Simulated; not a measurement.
# Pt2ZnHg, r2SCAN: a self-consistent calculation at fixed positions

Program: an electronic-structure code (development build), plane waves with its own PAW datasets. The cell is a known structure type with other elements put in, at an estimated volume, with no exact symmetry. It was generated, and needn't be a real material.

## Input

Lengths are in Å, energies in eV and positions fractional. Keys for the starting density, mixing and convergence are left out.

```yaml
crystal:
  lattice:
    - [2.7710385, 0.09943174, 0.03795743]
    - [0.09943174, 2.79108029, 0.07259678]
    - [0.09476174, 0.18124211, 7.3182165]
  atoms:
    - { symbol: Pt, position: [0.405705, 0.470622, 0.226649] }
    - { symbol: Pt, position: [0.427665, 0.549036, 0.778914] }
    - { symbol: Zn, position: [0.995474, 0.99333, 0.028136] }
    - { symbol: Hg, position: [0.062005, 0.920253, 0.524123] }
kpoints:
  mp_grid: { grid: [6, 6, 3], shift: [0.0, 0.5, 0.5] }
magnetization:
  spin_polarized: false
scf:
  occupations: { method: fermi_dirac }
  lower_state_search: "off"
hamiltonian:
  pseudopotentials: { kind: paw }
  xc: r2scan
basis:
  ecutwfc: 500
```

## Result

- Free energy: -42226.2271 eV per cell, -10556.5568 eV per atom (its zero depends on the PAW datasets)
- Energy extrapolated to zero smearing: -42226.2084 eV per cell
- Valence electrons: 68
- k-points at the start of the run: 54
- Spin: not polarised

Electrons near each atom are the smooth valence density's integral over a sphere (radii in Å: Pt 1.40, Zn 1.40, Hg 1.40). The spheres may overlap, only waves up to 11 Å⁻¹ are summed, and the values aren't ionic charges.

| Atom | Electrons |
|---|---|
| Pt 1 | 17.39 |
| Pt 2 | 17.41 |
| Zn 3 | 12.12 |
| Hg 4 | 19.14 |

Long-wave Fourier components of the smooth valence density, as its integral over the cell times exp(-iG·r), in electrons:

| h k l | d, Å | Re | Im |
|---|---|---|---|
| 0 0 1 | 7.309 | -1.70 | 0.70 |
| 0 0 2 | 3.655 | -1.67 | -6.70 |
| 0 1 0 | 2.783 | -1.24 | 7.21 |
| 1 0 0 | 2.765 | 1.45 | -14.3 |
| 0 1 1 | 2.645 | -10.3 | -4.26 |
| 1 0 1 | 2.607 | -5.51 | 2.36 |
| 1 0 -1 | 2.566 | -4.45 | 3.19 |
| 0 1 -1 | 2.559 | 0.47 | -4.92 |
| 0 0 3 | 2.437 | -11.0 | 1.09 |
| 0 1 2 | 2.269 | 28.9 | -1.58 |
| 1 0 2 | 2.231 | 26.0 | -1.43 |
| 1 0 -2 | 2.180 | 27.2 | 9.31 |
| 0 1 -2 | 2.163 | 26.8 | 8.51 |
| 1 1 0 | 2.035 | 25.6 | 6.93 |

This state isn't known to be the ground state.
